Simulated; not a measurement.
# Eu4Ga4Sn4, PBE: a self-consistent calculation at fixed positions

Program: an electronic-structure code (development build), plane waves with its own PAW datasets. The cell is strained, with displaced atoms. It was generated, and needn't be a real material.

## Input

Lengths are in Å, energies in eV and positions fractional. Keys for the starting density, mixing and convergence are left out.

```yaml
crystal:
  lattice:
    - [4.579406, -0.058171, 0.025368]
    - [-2.34008, 4.02567, 0.015042]
    - [0.101301, 0.127846, 18.435157]
  atoms:
    - { symbol: Eu, position: [0.958035, 0.024188, 0.010513] }
    - { symbol: Eu, position: [0.017051, 0.992098, 0.496769] }
    - { symbol: Eu, position: [0.985311, 0.99354, 0.245697] }
    - { symbol: Eu, position: [0.070932, 0.021787, 0.753224] }
    - { symbol: Ga, position: [0.682489, 0.354127, 0.157126] }
    - { symbol: Ga, position: [0.261352, 0.647381, 0.665726] }
    - { symbol: Ga, position: [0.671097, 0.370075, 0.341411] }
    - { symbol: Ga, position: [0.304316, 0.665779, 0.839165] }
    - { symbol: Sn, position: [0.337323, 0.717222, 0.10672] }
    - { symbol: Sn, position: [0.672529, 0.38104, 0.611321] }
    - { symbol: Sn, position: [0.370131, 0.654376, 0.396245] }
    - { symbol: Sn, position: [0.682603, 0.392961, 0.890699] }
kpoints:
  mp_grid: { grid: [5, 5, 1], shift: [0.0, 0.5, 0.5] }
magnetization:
  spin_polarized: false
scf:
  occupations: { method: fermi_dirac }
  lower_state_search: "off"
hamiltonian:
  pseudopotentials: { kind: paw }
  xc: pbe
basis:
  ecutwfc: 420
```

## Result

- Free energy: -74273.7464 eV per cell, -6189.4789 eV per atom (its zero depends on the PAW datasets)
- Energy extrapolated to zero smearing: -74271.9722 eV per cell
- Valence electrons: 176
- k-points at the start of the run: 13
- Spin: not polarised

Electrons near each atom are the smooth valence density's integral over a sphere (radii in Å: Eu 1.40, Ga 1.40, Sn 1.40). The spheres may overlap, only waves up to 11 Å⁻¹ are summed, and the values aren't ionic charges.

| Atom | Electrons |
|---|---|
| Eu 1 | 14.71 |
| Eu 2 | 14.70 |
| Eu 3 | 14.74 |
| Eu 4 | 14.77 |
| Ga 5 | 11.97 |
| Ga 6 | 12.01 |
| Ga 7 | 11.94 |
| Ga 8 | 12.00 |
| Sn 9 | 12.36 |
| Sn 10 | 12.32 |
| Sn 11 | 12.33 |
| Sn 12 | 12.29 |

Long-wave Fourier components of the smooth valence density, as its integral over the cell times exp(-iG·r), in electrons:

| h k l | d, Å | Re | Im |
|---|---|---|---|
| 0 0 1 | 18.433 | 1.14 | -0.28 |
| 0 0 2 | 9.216 | -10.3 | -1.57 |
| 0 0 3 | 6.144 | -2.38 | -7.16 |
| 0 0 4 | 4.608 | -15.6 | -0.25 |
| 1 -1 0 | 4.017 | 8.43 | -7.16 |
| 0 1 0 | 3.995 | -0.79 | 4.21 |
| 1 0 0 | 3.929 | 11.1 | -1.58 |
| 1 -1 1 | 3.927 | -6.20 | 0.62 |
| 1 -1 -1 | 3.922 | -3.37 | 9.60 |
| 0 1 1 | 3.916 | -2.92 | -5.34 |
| 0 1 -1 | 3.893 | 10.2 | 3.86 |
| 1 0 1 | 3.856 | 18.6 | 7.65 |
| 1 0 -1 | 3.830 | -17.1 | 0.11 |
| 0 0 5 | 3.687 | 0.23 | -6.61 |

This state isn't known to be the ground state.
